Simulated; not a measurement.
# Rh2YSi2, r2SCAN0: a self-consistent calculation at fixed positions

Program: an electronic-structure code (development build), plane waves with its own PAW datasets. The cell matches entry 1539353 of the Crystallography Open Database, at 1.038 times its volume per atom.

## Input

Lengths are in Å, energies in eV and positions fractional. Keys for the starting density, mixing and convergence are left out.

```yaml
crystal:
  lattice:
    - [0.0, 4.073674, 0.0]
    - [4.073674, 0.0, 0.0]
    - [2.036837, 2.036837, -5.012351]
  atoms:
    - { symbol: Rh, position: [0.75, 0.25, 0.5], spin: 1.0 }
    - { symbol: Rh, position: [0.25, 0.75, 0.5], spin: 1.0 }
    - { symbol: "Y", position: [0.0, 0.0, 0.0] }
    - { symbol: Si, position: [0.375, 0.375, 0.25] }
    - { symbol: Si, position: [0.625, 0.625, 0.75] }
kpoints:
  mp_grid: { grid: [3, 3, 2], shift: [0, 0, 0] }
magnetization:
  spin_polarized: true
scf:
  occupations: { method: fermi_dirac }
hamiltonian:
  pseudopotentials: { kind: paw }
  xc: r2scan0
basis:
  ecutwfc: 500
```

## Result

The hybrid ran on the mesh above. Its free energy and density were then corrected to a 5×5×4 mesh, by adding the change that an r2SCAN run showed between the two meshes.

- Free energy: -17971.2351 eV per cell, -3594.2470 eV per atom (its zero depends on the PAW datasets)
- Valence electrons: 53
- k-points at the start of the run: 8
- Spin: collinear
- Total spin moment of the cell: about 0.1 μB

Electrons near each atom are the smooth valence density's integral over a sphere (radii in Å: Rh 1.40, Y 1.40, Si 1.40). The spheres may overlap, only waves up to 11 Å⁻¹ are summed, and the values aren't ionic charges. The spin moments are the program's own, from other spheres that don't overlap.

| Atom | Electrons | Spin moment, μB |
|---|---|---|
| Rh 1 | 16.63 | 0.09 |
| Rh 2 | 16.63 | 0.09 |
| Y 3 | 8.76 | -0.01 |
| Si 4 | 3.84 | -0.01 |
| Si 5 | 3.84 | -0.01 |

Long-wave Fourier components of the smooth valence density, as its integral over the cell times exp(-iG·r), in electrons:

| h k l | d, Å | Re | Im |
|---|---|---|---|
| 0 0 1 | 5.012 | -20.6 | 0.00 |
| 0 1 0 | 3.774 | 4.03 | 0.00 |
| 0 1 1 | 3.774 | 4.02 | 0.00 |
| 1 0 0 | 3.774 | 4.03 | 0.00 |
| 1 0 1 | 3.774 | 4.02 | 0.00 |
| 1 1 1 | 2.881 | -14.0 | 0.00 |
| 1 -1 0 | 2.881 | -14.0 | 0.00 |
| 0 1 2 | 2.584 | 5.15 | 0.00 |
| 0 1 -1 | 2.584 | 5.15 | 0.00 |
| 1 0 2 | 2.584 | 5.15 | 0.00 |
| 1 0 -1 | 2.584 | 5.15 | 0.00 |
| 0 0 2 | 2.506 | 20.8 | 0.00 |
| 1 1 0 | 2.498 | 21.9 | 0.00 |
| 1 1 2 | 2.498 | 21.9 | 0.00 |

This state isn't known to be the ground state.
